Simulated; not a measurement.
# Si2Sn2Ca2O10, r2SCAN: a self-consistent calculation at fixed positions

Program: an electronic-structure code (development build), plane waves with its own PAW datasets. The cell is disordered. It was generated, and needn't be a real material.

## Input

Lengths are in Å, energies in eV and positions fractional. Keys for the starting density, mixing and convergence are left out.

```yaml
crystal:
  lattice:
    - [6.097899, 0.562903, 0.216616]
    - [0.122274, 5.890007, -0.645038]
    - [-0.002134, 0.570005, 5.686156]
  atoms:
    - { symbol: Si, position: [0.037919, 0.439616, 0.722032] }
    - { symbol: Si, position: [0.496514, 0.492811, 0.34678] }
    - { symbol: Sn, position: [0.831143, 0.719263, 0.434044] }
    - { symbol: Sn, position: [0.210275, 0.793916, 0.152163] }
    - { symbol: Ca, position: [0.106093, 0.30408, 0.204144] }
    - { symbol: Ca, position: [0.358416, 0.059971, 0.671676] }
    - { symbol: O, position: [0.230637, 0.67437, 0.550225] }
    - { symbol: O, position: [0.658597, 0.068171, 0.348222] }
    - { symbol: O, position: [0.017209, 0.842232, 0.753001] }
    - { symbol: O, position: [0.897504, 0.672283, 0.988808] }
    - { symbol: O, position: [0.717906, 0.440649, 0.87579] }
    - { symbol: O, position: [0.474052, 0.051773, 0.103122] }
    - { symbol: O, position: [0.586541, 0.737034, 0.058157] }
    - { symbol: O, position: [0.70162, 0.263163, 0.121385] }
    - { symbol: O, position: [0.770896, 0.963146, 0.04457] }
    - { symbol: O, position: [0.570078, 0.674779, 0.738455] }
kpoints:
  mp_grid: { grid: [3, 3, 3], shift: [0.0, 0.5, 0.0] }
magnetization:
  spin_polarized: false
scf:
  occupations: { method: fermi_dirac }
  lower_state_search: "off"
hamiltonian:
  pseudopotentials: { kind: paw }
  xc: r2scan
basis:
  ecutwfc: 500
```

## Result

- Free energy: -22648.6559 eV per cell, -1415.5410 eV per atom (its zero depends on the PAW datasets)
- Energy extrapolated to zero smearing: -22648.4793 eV per cell
- Valence electrons: 116
- k-points at the start of the run: 14
- Spin: not polarised

Electrons near each atom are the smooth valence density's integral over a sphere (radii in Å: Si 1.40, Sn 1.40, Ca 1.40, O 0.95). The spheres may overlap, only waves up to 11 Å⁻¹ are summed, and the values aren't ionic charges.

| Atom | Electrons |
|---|---|
| Si 1 | 3.29 |
| Si 2 | 3.20 |
| Sn 3 | 12.28 |
| Sn 4 | 12.30 |
| Ca 5 | 8.54 |
| Ca 6 | 8.42 |
| O 7 | 5.59 |
| O 8 | 5.51 |
| O 9 | 5.48 |
| O 10 | 5.53 |
| O 11 | 5.44 |
| O 12 | 5.49 |
| O 13 | 5.45 |
| O 14 | 5.49 |
| O 15 | 5.38 |
| O 16 | 5.46 |

Long-wave Fourier components of the smooth valence density, as the integral over the cell of the density times exp(-iG·r), in electrons:

| h k l | d, Å | Re | Im |
|---|---|---|---|
| 1 0 0 | 6.086 | 0.22 | 9.05 |
| 0 1 0 | 5.891 | 5.41 | 25.5 |
| 0 0 1 | 5.709 | 11.9 | -12.4 |
| 1 1 0 | 4.483 | -9.59 | 2.66 |
| 1 0 1 | 4.261 | -0.99 | 4.54 |
| 0 1 -1 | 4.129 | 7.74 | 1.64 |
| 1 0 -1 | 4.073 | -3.87 | 8.24 |
| 0 1 1 | 4.071 | -1.70 | -8.24 |
| 1 -1 0 | 4.020 | -7.73 | -12.7 |
| 1 1 1 | 3.565 | 13.7 | -5.38 |
| 1 1 -1 | 3.487 | -3.41 | -6.93 |
| 1 -1 1 | 3.350 | 4.60 | 9.50 |
| 1 -1 -1 | 3.228 | -15.1 | -8.76 |
| 2 0 0 | 3.043 | -12.7 | -7.91 |

This state isn't known to be the ground state.
